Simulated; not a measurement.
# C2PtRb2, r2SCAN: a self-consistent calculation at fixed positions

Program: an electronic-structure code (development build), plane waves with its own PAW datasets. The cell matches entry 1526414 of the Crystallography Open Database, at 0.988 times its volume per atom.

## Input

Lengths are in Å, energies in eV and positions fractional. Keys for the starting density, mixing and convergence are left out.

```yaml
crystal:
  lattice:
    - [5.34729522, 0.0, 0.0]
    - [-2.67364761, 4.6308963, 0.0]
    - [0.0, 0.0, 5.20357322]
  atoms:
    - { symbol: C, position: [0.0, 0.0, 0.3794] }
    - { symbol: C, position: [0.0, 0.0, 0.6206] }
    - { symbol: Pt, position: [0.0, 0.0, 0.0] }
    - { symbol: Rb, position: [0.3333, 0.6667, 0.2758] }
    - { symbol: Rb, position: [0.6667, 0.3333, 0.7242] }
kpoints:
  mp_grid: { grid: [4, 4, 4], shift: [0.0, 0.0, 0.5] }
magnetization:
  spin_polarized: false
scf:
  occupations: { method: fermi_dirac }
  lower_state_search: "off"
hamiltonian:
  pseudopotentials: { kind: paw }
  xc: r2scan
basis:
  ecutwfc: 500
```

## Result

- Free energy: -19596.9369 eV per cell, -3919.3874 eV per atom (its zero depends on the PAW datasets)
- Energy extrapolated to zero smearing: -19596.9369 eV per cell
- Valence electrons: 44
- k-points at the start of the run: 20
- Spin: not polarised

Electrons near each atom are the smooth valence density's integral over a sphere (radii in Å: C 1.06, Pt 1.40, Rb 1.40). The spheres may overlap, only waves up to 11 Å⁻¹ are summed, and the values aren't ionic charges.

| Atom | Electrons |
|---|---|
| C 1 | 4.37 |
| C 2 | 4.37 |
| Pt 3 | 17.32 |
| Rb 4 | 7.48 |
| Rb 5 | 7.48 |

Long-wave Fourier components of the smooth valence density, as its integral over the cell times exp(-iG·r), in electrons:

| h k l | d, Å | Re | Im |
|---|---|---|---|
| 0 0 1 | 5.204 | 8.14 | 0.00 |
| 0 1 0 | 4.631 | 14.9 | 0.00 |
| 1 0 0 | 4.631 | 14.9 | 0.00 |
| 1 -1 0 | 4.631 | 14.9 | 0.00 |
| 0 1 1 | 3.459 | 17.6 | 0.00 |
| 0 1 -1 | 3.459 | 0.70 | 0.00 |
| 1 0 1 | 3.459 | 0.70 | 0.00 |
| 1 0 -1 | 3.459 | 17.6 | 0.00 |
| 1 -1 1 | 3.459 | 17.6 | 0.00 |
| 1 -1 -1 | 3.459 | 0.70 | 0.00 |
| 1 1 0 | 2.674 | 20.6 | 0.00 |
| 1 -2 0 | 2.674 | 20.6 | 0.00 |
| 2 -1 0 | 2.674 | 20.6 | 0.00 |
| 0 0 2 | 2.602 | 3.32 | 0.00 |

This state isn't known to be the ground state.
